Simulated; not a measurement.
# F2Br6, r2SCAN: a self-consistent calculation at fixed positions

Program: an electronic-structure code (development build), plane waves with its own PAW datasets. The cell is a known structure type with other elements put in, at an estimated volume, with no exact symmetry. It was generated, and needn't be a real material.

## Input

Lengths are in Å, energies in eV and positions fractional. Keys for the starting density, mixing and convergence are left out.

```yaml
crystal:
  lattice:
    - [3.78830588, 6.45991087, -0.09360569]
    - [-3.74663676, 6.43585327, -0.18678344]
    - [0.05157277, -0.08960093, 4.13623269]
  atoms:
    - { symbol: F, position: [0.320472, 0.32734, 0.219448] }
    - { symbol: F, position: [0.666778, 0.662188, 0.722511] }
    - { symbol: Br, position: [0.3661, 0.891646, 0.256316] }
    - { symbol: Br, position: [0.076708, 0.289811, 0.710293] }
    - { symbol: Br, position: [0.729943, 0.354459, 0.26376] }
    - { symbol: Br, position: [0.622331, 0.119531, 0.760323] }
    - { symbol: Br, position: [0.912643, 0.677245, 0.260186] }
    - { symbol: Br, position: [0.275791, 0.613313, 0.757124] }
kpoints:
  mp_grid: { grid: [3, 3, 4], shift: [0.0, 0.0, 0.5] }
magnetization:
  spin_polarized: false
scf:
  occupations: { method: cold, width: 0.0246 }
  lower_state_search: "off"
hamiltonian:
  pseudopotentials: { kind: paw }
  xc: r2scan
basis:
  ecutwfc: 500
```

## Result

- Free energy: -18366.6570 eV per cell, -2295.8321 eV per atom (its zero depends on the PAW datasets)
- Energy extrapolated to zero smearing: -18366.6567 eV per cell
- Valence electrons: 56
- k-points at the start of the run: 18
- Spin: not polarised

Electrons near each atom are the smooth valence density's integral over a sphere (radii in Å: F 0.96, Br 1.40). The spheres may overlap, only waves up to 11 Å⁻¹ are summed, and the values aren't ionic charges.

| Atom | Electrons |
|---|---|
| F 1 | 6.53 |
| F 2 | 6.53 |
| Br 3 | 5.68 |
| Br 4 | 5.68 |
| Br 5 | 5.68 |
| Br 6 | 5.69 |
| Br 7 | 5.67 |
| Br 8 | 5.67 |

Long-wave Fourier components of the smooth valence density, as its integral over the cell times exp(-iG·r), in electrons:

| h k l | d, Å | Re | Im |
|---|---|---|---|
| 1 0 0 | 6.524 | -5.85 | -0.20 |
| 0 1 0 | 6.483 | -9.73 | -1.68 |
| 1 1 0 | 6.443 | -7.12 | -0.93 |
| 0 0 1 | 4.132 | -1.24 | -0.09 |
| 1 -1 0 | 3.767 | 1.04 | 0.05 |
| 2 1 0 | 3.743 | 2.77 | 0.10 |
| 1 2 0 | 3.720 | 6.88 | -0.88 |
| 0 1 -1 | 3.555 | 4.50 | -0.77 |
| 1 1 -1 | 3.549 | -2.62 | 1.83 |
| 1 0 -1 | 3.491 | 4.09 | -1.05 |
| 1 0 1 | 3.490 | -5.99 | -2.47 |
| 0 1 1 | 3.418 | -3.76 | -1.45 |
| 1 1 1 | 3.412 | 3.56 | 3.85 |
| 2 0 0 | 3.262 | -9.44 | -0.10 |

This state isn't known to be the ground state.
